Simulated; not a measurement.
# Y2Cl2Mo2O8, r2SCAN: a self-consistent calculation at fixed positions

Program: an electronic-structure code (development build), plane waves with its own PAW datasets. The cell is a slab in vacuum. It was generated, and needn't be a real material.

## Input

Lengths are in Å, energies in eV and positions fractional. Keys for the starting density, mixing and convergence are left out.

```yaml
crystal:
  lattice:
    - [6.274451, 0.0, 0.0]
    - [-0.645935, -7.993946, 0.0]
    - [0.0, 0.0, 21.59897107]
  atoms:
    - { symbol: "Y", position: [0.496864, 0.508886, 0.59529988] }
    - { symbol: "Y", position: [0.981259, 0.840624, 0.55047431] }
    - { symbol: Cl, position: [0.022951, 0.23131, 0.39353727] }
    - { symbol: Cl, position: [0.149538, 0.525131, 0.51708763] }
    - { symbol: Mo, position: [0.482605, 0.117246, 0.4923363] }
    - { symbol: Mo, position: [0.654538, 0.686995, 0.42583403] }
    - { symbol: O, position: [0.453803, 0.312122, 0.53037907] }
    - { symbol: O, position: [0.968374, 0.086228, 0.60646274] }
    - { symbol: O, position: [0.470765, 0.79823, 0.3950755] }
    - { symbol: O, position: [0.689023, 0.979802, 0.51767736] }
    - { symbol: O, position: [0.682845, 0.641513, 0.50373814] }
    - { symbol: O, position: [0.254341, 0.987644, 0.49364482] }
    - { symbol: O, position: [0.519218, 0.147885, 0.39692126] }
    - { symbol: O, position: [0.960689, 0.771482, 0.41548259] }
kpoints:
  mp_grid: { grid: [3, 3, 1], shift: [0.5, 0.5, 0.0] }
magnetization:
  spin_polarized: false
scf:
  occupations: { method: fermi_dirac, width: 0.0818 }
  lower_state_search: "off"
hamiltonian:
  pseudopotentials: { kind: paw }
  xc: r2scan
efield:
  axis: 3
  dipole_correction: true
basis:
  ecutwfc: 500
```

## Result

- Free energy: -24365.4906 eV per cell, -1740.3922 eV per atom (its zero depends on the PAW datasets)
- Energy extrapolated to zero smearing: -24365.3589 eV per cell
- Valence electrons: 112
- k-points at the start of the run: 5
- Spin: not polarised

Electrons near each atom are the smooth valence density's integral over a sphere (radii in Å: Y 1.40, Cl 1.28, Mo 1.40, O 0.95). The spheres may overlap, only waves up to 11 Å⁻¹ are summed, and the values aren't ionic charges.

| Atom | Electrons |
|---|---|
| Y 1 | 8.68 |
| Y 2 | 8.68 |
| Cl 3 | 5.97 |
| Cl 4 | 6.16 |
| Mo 5 | 13.76 |
| Mo 6 | 13.79 |
| O 7 | 5.81 |
| O 8 | 5.39 |
| O 9 | 5.75 |
| O 10 | 5.68 |
| O 11 | 5.81 |
| O 12 | 5.80 |
| O 13 | 5.34 |
| O 14 | 5.44 |

Long-wave Fourier components of the smooth valence density, as its integral over the cell times exp(-iG·r), in electrons:

| h k l | d, Å | Re | Im |
|---|---|---|---|
| 0 0 1 | 21.599 | -101 | -6.10 |
| 0 0 2 | 10.800 | 71.0 | 9.16 |
| 0 1 0 | 7.994 | 12.0 | 9.74 |
| 0 1 1 | 7.497 | -7.05 | -12.5 |
| 0 1 -1 | 7.497 | -15.3 | -5.74 |
| 0 0 3 | 7.200 | -35.5 | -7.42 |
| 0 1 2 | 6.425 | 1.76 | 12.4 |
| 0 1 -2 | 6.425 | 16.5 | 1.85 |
| 1 0 0 | 6.254 | -17.9 | 8.72 |
| 1 0 1 | 6.007 | 20.0 | -3.10 |
| 1 0 -1 | 6.007 | 14.2 | -11.9 |
| 1 0 2 | 5.412 | -20.1 | -3.17 |
| 1 0 -2 | 5.412 | -9.59 | 11.5 |
| 0 0 4 | 5.400 | 6.91 | 1.27 |

This state isn't known to be the ground state.
